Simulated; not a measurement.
# Lu2BrO2, a composed functional: a self-consistent calculation at fixed positions

Program: an electronic-structure code (development build), plane waves with its own PAW datasets. The cell is a crystal's, with a point defect. It was generated, and needn't be a real material.

## Input

Lengths are in Å, energies in eV and positions fractional. Keys for the starting density, mixing and convergence are left out.

```yaml
crystal:
  lattice:
    - [3.746857, 0.007312, 0.005731]
    - [0.007312, 3.744094, 0.001458]
    - [0.012718, 0.003235, 8.321321]
  atoms:
    - { symbol: Lu, position: [0.74239, 0.761199, 0.362235] }
    - { symbol: Lu, position: [0.246726, 0.23242, 0.635409] }
    - { symbol: Br, position: [0.240954, 0.249438, 0.169075] }
    - { symbol: O, position: [0.747892, 0.264746, 0.496919] }
    - { symbol: O, position: [0.2539, 0.741709, 0.493938] }
kpoints:
  mp_grid: { grid: [3, 3, 1], shift: [0, 0, 0] }
magnetization:
  spin_polarized: false
scf:
  occupations: { method: fermi_dirac, width: 0.0775 }
hamiltonian:
  pseudopotentials: { kind: paw }
  xc: { preset: r2scan0, exx: 0.288 }
basis:
  ecutwfc: 500
```

## Result

The hybrid ran on the mesh above. Its free energy and density were then corrected to a 5×5×2 mesh, by adding the change that an r2SCAN run showed between the two meshes.

- Free energy: -33414.7560 eV per cell, -6682.9512 eV per atom (its zero depends on the PAW datasets)
- Valence electrons: 69
- k-points at the start of the run: 5
- Spin: not polarised

Electrons near each atom are the smooth valence density's integral over a sphere (radii in Å: Lu 1.40, Br 1.40, O 0.95). The spheres may overlap, only waves up to 11 Å⁻¹ are summed, and the values aren't ionic charges.

| Atom | Electrons |
|---|---|
| Lu 1 | 23.02 |
| Lu 2 | 22.91 |
| Br 3 | 6.16 |
| O 4 | 5.86 |
| O 5 | 5.87 |

Long-wave Fourier components of the smooth valence density, as its integral over the cell times exp(-iG·r), in electrons:

| h k l | d, Å | Re | Im |
|---|---|---|---|
| 0 0 1 | 8.321 | -39.2 | -6.02 |
| 0 0 2 | 4.161 | 2.69 | -3.10 |
| 1 0 0 | 3.747 | -0.48 | -4.00 |
| 0 1 0 | 3.744 | 2.73 | -3.90 |
| 1 0 1 | 3.420 | 25.1 | -0.73 |
| 0 1 1 | 3.415 | 23.1 | -1.03 |
| 0 1 -1 | 3.413 | -26.0 | -2.09 |
| 1 0 -1 | 3.413 | -23.8 | -2.27 |
| 1 0 2 | 2.788 | -34.8 | -0.40 |
| 0 1 2 | 2.784 | -35.8 | 0.13 |
| 0 1 -2 | 2.782 | 33.7 | 1.52 |
| 1 0 -2 | 2.780 | 34.3 | 2.07 |
| 0 0 3 | 2.774 | 16.6 | 0.12 |
| 1 1 0 | 2.654 | -25.4 | -2.08 |

This state isn't known to be the ground state.
